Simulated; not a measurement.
# S4Mn4O12, PBE +U: a self-consistent calculation at fixed positions

Program: an electronic-structure code (development build), plane waves with its own PAW datasets. The cell is a known structure type with other elements put in, at an estimated volume. It was generated, and needn't be a real material.

## Input

Lengths are in Å, energies in eV and positions fractional. Keys for the starting density, mixing and convergence are left out.

```yaml
crystal:
  lattice:
    - [3.13783013, 0.0, 5.93699103]
    - [0.0, 6.27959393, 0.0]
    - [4.47244628, 0.0, -5.93699103]
  atoms:
    - { symbol: S, position: [0.443685, 0.25, 0.117075] }
    - { symbol: S, position: [0.943685, 0.25, 0.617075] }
    - { symbol: S, position: [0.056315, 0.75, 0.382925] }
    - { symbol: S, position: [0.556315, 0.75, 0.882925] }
    - { symbol: Mn, position: [0.0, 0.0, 0.0], spin: 4.5 }
    - { symbol: Mn, position: [0.5, 0.0, 0.5], spin: 4.5 }
    - { symbol: Mn, position: [0.0, 0.5, 0.0], spin: 4.5 }
    - { symbol: Mn, position: [0.5, 0.5, 0.5], spin: 4.5 }
    - { symbol: O, position: [0.2926, 0.0407, 0.0053] }
    - { symbol: O, position: [0.7926, 0.0407, 0.5053] }
    - { symbol: O, position: [0.2074, 0.5407, 0.4947] }
    - { symbol: O, position: [0.7074, 0.5407, 0.9947] }
    - { symbol: O, position: [0.2074, 0.9593, 0.4947] }
    - { symbol: O, position: [0.7074, 0.9593, 0.9947] }
    - { symbol: O, position: [0.2926, 0.4593, 0.0053] }
    - { symbol: O, position: [0.7926, 0.4593, 0.5053] }
    - { symbol: O, position: [0.3845, 0.25, 0.3243] }
    - { symbol: O, position: [0.8845, 0.25, 0.8243] }
    - { symbol: O, position: [0.1155, 0.75, 0.1757] }
    - { symbol: O, position: [0.6155, 0.75, 0.6757] }
kpoints:
  mp_grid: { grid: [3, 3, 3], shift: [0.5, 0.0, 0.5] }
magnetization:
  spin_polarized: true
scf:
  occupations: { method: fermi_dirac }
  lower_state_search: full
hamiltonian:
  pseudopotentials: { kind: paw }
  xc: pbe
  hubbard: { projectors: atomic, sites: [{ species: Mn, l: d, u_eff: 5.96 }] }
basis:
  ecutwfc: 420
```

## Result

- Free energy: -25995.4382 eV per cell, -1299.7719 eV per atom (its zero depends on the PAW datasets)
- Energy extrapolated to zero smearing: -25995.4381 eV per cell
- Valence electrons: 156
- k-points at the start of the run: 14 (the crystal's symmetry wasn't imposed)
- Spin: collinear
- Total spin moment of the cell: about 0.0 μB

Electrons near each atom are the smooth valence density's integral over a sphere (radii in Å: S 1.32, Mn 1.40, O 0.95). The spheres may overlap, only waves up to 11 Å⁻¹ are summed, and the values aren't ionic charges. The spin moments are the program's own, from other spheres that don't overlap.

| Atom | Electrons | Spin moment, μB |
|---|---|---|
| S 1 | 6.49 | 0.00 |
| S 2 | 6.49 | 0.00 |
| S 3 | 6.49 | 0.00 |
| S 4 | 6.49 | 0.00 |
| Mn 5 | 14.62 | -3.94 |
| Mn 6 | 14.62 | 3.94 |
| Mn 7 | 14.62 | 3.94 |
| Mn 8 | 14.62 | -3.94 |
| O 9 | 5.76 | 0.00 |
| O 10 | 5.76 | 0.00 |
| O 11 | 5.76 | 0.00 |
| O 12 | 5.76 | 0.00 |
| O 13 | 5.76 | 0.00 |
| O 14 | 5.76 | 0.00 |
| O 15 | 5.76 | 0.00 |
| O 16 | 5.76 | 0.00 |
| O 17 | 5.79 | 0.00 |
| O 18 | 5.79 | 0.00 |
| O 19 | 5.79 | 0.00 |
| O 20 | 5.79 | 0.00 |

Long-wave Fourier components of the smooth valence density, as its integral over the cell times exp(-iG·r), in electrons:

| h k l | d, Å | Re | Im |
|---|---|---|---|
| 1 0 -1 | 5.937 | 54.5 | 0.00 |
| 1 1 -1 | 4.314 | -31.2 | 0.00 |
| 1 -1 -1 | 4.314 | 31.2 | 0.00 |
| 1 0 1 | 3.781 | 16.9 | 0.00 |
| 0 0 2 | 3.364 | 71.5 | 0.00 |
| 1 1 1 | 3.239 | 13.5 | 0.00 |
| 1 -1 1 | 3.239 | -13.5 | 0.00 |
| 0 2 0 | 3.140 | 45.9 | 0.00 |
| 2 0 0 | 3.039 | 19.5 | 0.00 |
| 2 0 -2 | 2.969 | 17.8 | 0.00 |
| 0 1 2 | 2.965 | 5.02 | 0.00 |
| 0 1 -2 | 2.965 | -5.02 | 0.00 |
| 1 2 -1 | 2.776 | 20.7 | 0.00 |
| 1 -2 -1 | 2.776 | 20.7 | 0.00 |

This state isn't known to be the ground state.
